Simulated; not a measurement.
# Cs2PbCl6, r2SCAN: a self-consistent calculation at fixed positions

Program: an electronic-structure code (development build), plane waves with its own PAW datasets. The cell is a known structure type with other elements put in, at an estimated volume, with no exact symmetry. It was generated, and needn't be a real material. It carries a charge of -2 e.

## Input

Lengths are in Å, energies in eV and positions fractional. Keys for the starting density, mixing and convergence are left out.

```yaml
crystal:
  lattice:
    - [0.07632284, 5.45842427, 5.328534]
    - [5.2995058, 0.11974643, 5.28511041]
    - [5.33753936, 5.45303425, 0.08171185]
  atoms:
    - { symbol: Cs, position: [0.245062, 0.255251, 0.252073] }
    - { symbol: Cs, position: [0.725115, 0.756012, 0.757493] }
    - { symbol: Pb, position: [0.000433, 0.981765, 0.011795] }
    - { symbol: Cl, position: [0.759687, 0.236898, 0.268378] }
    - { symbol: Cl, position: [0.248387, 0.733867, 0.245225] }
    - { symbol: Cl, position: [0.242416, 0.772854, 0.770677] }
    - { symbol: Cl, position: [0.770067, 0.241079, 0.74323] }
    - { symbol: Cl, position: [0.256092, 0.222813, 0.750171] }
    - { symbol: Cl, position: [0.739974, 0.734335, 0.275516] }
kpoints:
  mp_grid: { grid: [3, 3, 3], shift: [0.0, 0.0, 0.0] }
magnetization:
  spin_polarized: false
scf:
  occupations: { method: cold, width: 0.0688 }
  lower_state_search: "off"
hamiltonian:
  pseudopotentials: { kind: paw }
  xc: r2scan
total_charge: -2
basis:
  ecutwfc: 500
```

## Result

- Free energy: -29800.4603 eV per cell, -3311.1623 eV per atom (its zero depends on the PAW datasets)
- Energy extrapolated to zero smearing: -29800.4603 eV per cell
- Valence electrons: 76
- k-points at the start of the run: 14
- Spin: not polarised

Electrons near each atom are the smooth valence density's integral over a sphere (radii in Å: Cs 1.40, Pb 1.40, Cl 1.28). The spheres may overlap, only waves up to 11 Å⁻¹ are summed, and the values aren't ionic charges.

| Atom | Electrons |
|---|---|
| Cs 1 | 6.71 |
| Cs 2 | 6.71 |
| Pb 3 | 12.22 |
| Cl 4 | 6.28 |
| Cl 5 | 6.30 |
| Cl 6 | 6.37 |
| Cl 7 | 6.28 |
| Cl 8 | 6.30 |
| Cl 9 | 6.28 |

Long-wave Fourier components of the smooth valence density, as the integral over the cell of the density times exp(-iG·r), in electrons:

| h k l | d, Å | Re | Im |
|---|---|---|---|
| 1 1 1 | 6.241 | 14.8 | 0.39 |
| 1 0 0 | 6.123 | 11.6 | -0.04 |
| 0 0 1 | 6.115 | 10.8 | -0.87 |
| 0 1 0 | 6.059 | 13.0 | 1.22 |
| 1 0 1 | 5.394 | 10.6 | -3.68 |
| 0 1 1 | 5.279 | 10.7 | 4.89 |
| 1 1 0 | 5.265 | 10.7 | -1.34 |
| 1 1 2 | 3.814 | 8.93 | 1.23 |
| 2 1 1 | 3.812 | 8.46 | -0.88 |
| 1 2 1 | 3.741 | 8.70 | 2.43 |
| 1 -1 0 | 3.733 | 8.36 | 0.03 |
| 0 1 -1 | 3.724 | 8.32 | 0.15 |
| 1 0 -1 | 3.715 | 8.32 | -1.02 |
| 2 1 2 | 3.282 | 7.24 | -0.47 |

This state isn't known to be the ground state.
